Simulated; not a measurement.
# F4Sn4La4, PBE: a self-consistent calculation at fixed positions

Program: an electronic-structure code (development build), plane waves with its own PAW datasets. The cell is a known structure type with other elements put in, at an estimated volume. It was generated, and needn't be a real material.

## Input

Lengths are in Å, energies in eV and positions fractional. Keys for the starting density, mixing and convergence are left out.

```yaml
crystal:
  lattice:
    - [7.28757, 0.0, 0.0]
    - [0.0, 4.629583, 0.0]
    - [0.0, 0.0, 7.611417]
  atoms:
    - { symbol: F, position: [0.161, 0.25, 0.561] }
    - { symbol: F, position: [0.339, 0.75, 0.061] }
    - { symbol: F, position: [0.661, 0.25, 0.939] }
    - { symbol: F, position: [0.839, 0.75, 0.439] }
    - { symbol: Sn, position: [0.83, 0.25, 0.574] }
    - { symbol: Sn, position: [0.67, 0.75, 0.074] }
    - { symbol: Sn, position: [0.33, 0.25, 0.926] }
    - { symbol: Sn, position: [0.17, 0.75, 0.426] }
    - { symbol: La, position: [0.026, 0.25, 0.206] }
    - { symbol: La, position: [0.474, 0.75, 0.706] }
    - { symbol: La, position: [0.526, 0.25, 0.294] }
    - { symbol: La, position: [0.974, 0.75, 0.794] }
kpoints:
  mp_grid: { grid: [3, 4, 3], shift: [0.5, 0.5, 0.5] }
magnetization:
  spin_polarized: false
scf:
  occupations: { method: fermi_dirac }
  lower_state_search: "off"
hamiltonian:
  pseudopotentials: { kind: paw }
  xc: pbe
basis:
  ecutwfc: 420
```

## Result

- Free energy: -52329.3911 eV per cell, -4360.7826 eV per atom (its zero depends on the PAW datasets)
- Energy extrapolated to zero smearing: -52329.2456 eV per cell
- Valence electrons: 128
- k-points at the start of the run: 8
- Spin: not polarised

Electrons near each atom are the smooth valence density's integral over a sphere (radii in Å: F 0.96, Sn 1.40, La 1.40). The spheres may overlap, only waves up to 11 Å⁻¹ are summed, and the values aren't ionic charges.

| Atom | Electrons |
|---|---|
| F 1 | 6.64 |
| F 2 | 6.64 |
| F 3 | 6.64 |
| F 4 | 6.64 |
| Sn 5 | 12.36 |
| Sn 6 | 12.36 |
| Sn 7 | 12.36 |
| Sn 8 | 12.36 |
| La 9 | 8.34 |
| La 10 | 8.34 |
| La 11 | 8.34 |
| La 12 | 8.34 |

Long-wave Fourier components of the smooth valence density, as its integral over the cell times exp(-iG·r), in electrons:

| h k l | d, Å | Re | Im |
|---|---|---|---|
| 1 0 1 | 5.264 | -24.2 | 0.00 |
| 1 0 -1 | 5.264 | -24.2 | 0.00 |
| 0 1 1 | 3.955 | 4.39 | 0.00 |
| 0 1 -1 | 3.955 | -4.39 | 0.00 |
| 0 0 2 | 3.806 | 21.1 | 0.00 |
| 2 0 0 | 3.644 | -10.7 | 0.00 |
| 1 1 1 | 3.476 | -11.5 | 0.00 |
| 1 1 -1 | 3.476 | -11.5 | 0.00 |
| 1 -1 1 | 3.476 | 11.5 | 0.00 |
| 1 -1 -1 | 3.476 | 11.5 | 0.00 |
| 1 0 2 | 3.373 | 9.90 | 0.00 |
| 1 0 -2 | 3.373 | -9.90 | 0.00 |
| 2 0 1 | 3.287 | -11.4 | 0.00 |
| 2 0 -1 | 3.287 | 11.4 | 0.00 |

This state isn't known to be the ground state.
